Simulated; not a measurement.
# K2Ba2H2, r2SCAN: a self-consistent calculation at fixed positions

Program: an electronic-structure code (development build), plane waves with its own PAW datasets. The cell is a known structure type with other elements put in, then strained and with its atoms displaced. It was generated, and needn't be a real material.

## Input

Lengths are in Å, energies in eV and positions fractional. Keys for the starting density, mixing and convergence are left out.

```yaml
crystal:
  lattice:
    - [4.952533, -0.038862, 0.050743]
    - [-0.038862, 4.753964, 0.092255]
    - [0.082744, 0.150433, 7.664777]
  atoms:
    - { symbol: K, position: [0.235784, 0.260875, 0.693408] }
    - { symbol: K, position: [0.796302, 0.809284, 0.299944] }
    - { symbol: Ba, position: [0.260374, 0.274081, 0.172389] }
    - { symbol: Ba, position: [0.732626, 0.778078, 0.813095] }
    - { symbol: H, position: [0.750546, 0.314682, 0.962946] }
    - { symbol: H, position: [0.257119, 0.671574, 0.975076] }
kpoints:
  mp_grid: { grid: [4, 4, 3], shift: [0.0, 0.5, 0.5] }
magnetization:
  spin_polarized: false
scf:
  occupations: { method: gaussian, width: 0.0526 }
  lower_state_search: "off"
hamiltonian:
  pseudopotentials: { kind: paw }
  xc: r2scan
basis:
  ecutwfc: 500
```

## Result

- Free energy: -15045.0206 eV per cell, -2507.5034 eV per atom (its zero depends on the PAW datasets)
- Energy extrapolated to zero smearing: -15045.0169 eV per cell
- Valence electrons: 40
- k-points at the start of the run: 24
- Spin: not polarised

Electrons near each atom are the smooth valence density's integral over a sphere (radii in Å: K 1.40, Ba 1.40, H 0.66). The spheres may overlap, only waves up to 11 Å⁻¹ are summed, and the values aren't ionic charges.

| Atom | Electrons |
|---|---|
| K 1 | 7.88 |
| K 2 | 7.89 |
| Ba 3 | 7.40 |
| Ba 4 | 7.40 |
| H 5 | 0.62 |
| H 6 | 0.63 |

Long-wave Fourier components of the smooth valence density, as its integral over the cell times exp(-iG·r), in electrons:

| h k l | d, Å | Re | Im |
|---|---|---|---|
| 0 0 1 | 7.659 | 3.56 | 0.58 |
| 1 0 0 | 4.951 | 1.40 | -0.28 |
| 0 1 0 | 4.751 | 1.22 | -0.48 |
| 1 0 1 | 4.199 | 0.68 | -1.55 |
| 1 0 -1 | 4.118 | -3.12 | 1.26 |
| 0 1 1 | 4.110 | 0.68 | -1.25 |
| 0 1 -1 | 3.968 | -3.53 | 1.10 |
| 0 0 2 | 3.830 | -13.6 | -0.23 |
| 1 -1 0 | 3.457 | 17.8 | 3.04 |
| 1 1 0 | 3.400 | -16.4 | 4.44 |
| 1 -1 -1 | 3.167 | -0.54 | 0.66 |
| 1 1 1 | 3.158 | 4.89 | -1.33 |
| 1 -1 1 | 3.135 | -2.69 | -0.12 |
| 1 0 2 | 3.061 | -12.9 | -0.20 |

This state isn't known to be the ground state.
